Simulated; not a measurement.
# P2Cu3K3, a composed functional: a self-consistent calculation at fixed positions

Program: an electronic-structure code (development build), plane waves with its own PAW datasets. The cell is strained, with displaced atoms. It was generated, and needn't be a real material.

## Input

Lengths are in Å, energies in eV and positions fractional. Keys for the starting density, mixing and convergence are left out.

```yaml
crystal:
  lattice:
    - [2.871371, 4.934332, -0.090407]
    - [-2.913435, 4.958618, -0.039418]
    - [-0.045199, -3.384704, 6.876227]
  atoms:
    - { symbol: P, position: [0.743343, 0.736062, 0.236348] }
    - { symbol: P, position: [0.236413, 0.275618, 0.766403] }
    - { symbol: Cu, position: [0.508378, 0.492324, 0.006095] }
    - { symbol: Cu, position: [0.996039, 0.500532, 0.999084] }
    - { symbol: Cu, position: [0.514541, 0.996131, 0.997793] }
    - { symbol: K, position: [0.49533, 0.499983, 0.497822] }
    - { symbol: K, position: [0.088083, 0.094168, 0.275667] }
    - { symbol: K, position: [0.887718, 0.93525, 0.72432] }
kpoints:
  mp_grid: { grid: [2, 2, 2], shift: [0, 0, 0] }
magnetization:
  spin_polarized: false
scf:
  occupations: { method: fermi_dirac }
hamiltonian:
  pseudopotentials: { kind: paw }
  xc:
    exchange: pbe
    correlation: pbe
    exx: { coeff: 0.145, omega: 0.3 }
basis:
  ecutwfc: 420
```

## Result

The hybrid ran on the mesh above. Its free energy and density were then corrected to a 4×4×3 mesh, by adding the change that a PBE run showed between the two meshes.

- Free energy: -26003.2489 eV per cell, -3250.4061 eV per atom (its zero depends on the PAW datasets)
- Valence electrons: 94
- k-points at the start of the run: 8
- Spin: not polarised

Electrons near each atom are the smooth valence density's integral over a sphere (radii in Å: P 1.39, Cu 1.40, K 1.40). The spheres may overlap, only waves up to 11 Å⁻¹ are summed, and the values aren't ionic charges.

| Atom | Electrons |
|---|---|
| P 1 | 4.59 |
| P 2 | 4.56 |
| Cu 3 | 18.61 |
| Cu 4 | 18.52 |
| Cu 5 | 18.44 |
| K 6 | 7.82 |
| K 7 | 7.86 |
| K 8 | 7.86 |

Long-wave Fourier components of the smooth valence density, as its integral over the cell times exp(-iG·r), in electrons:

| h k l | d, Å | Re | Im |
|---|---|---|---|
| 0 0 1 | 6.830 | 44.4 | -0.45 |
| 0 1 0 | 4.871 | -12.7 | -1.43 |
| 1 1 -1 | 4.836 | -12.4 | 1.39 |
| 1 0 0 | 4.803 | -12.5 | 3.51 |
| 1 0 -1 | 4.525 | -10.8 | 2.41 |
| 0 1 -1 | 4.498 | -12.4 | -1.44 |
| 1 1 0 | 4.409 | -11.0 | 0.61 |
| 1 1 -2 | 3.605 | -12.8 | 2.84 |
| 0 1 1 | 3.586 | -12.0 | 0.91 |
| 1 0 1 | 3.519 | -13.0 | 3.01 |
| 0 0 2 | 3.415 | 36.3 | -0.34 |
| 1 0 -2 | 3.208 | -31.2 | 0.76 |
| 0 1 -2 | 3.169 | -30.6 | -0.57 |
| 1 1 1 | 3.116 | -30.7 | -0.33 |

This state isn't known to be the ground state.
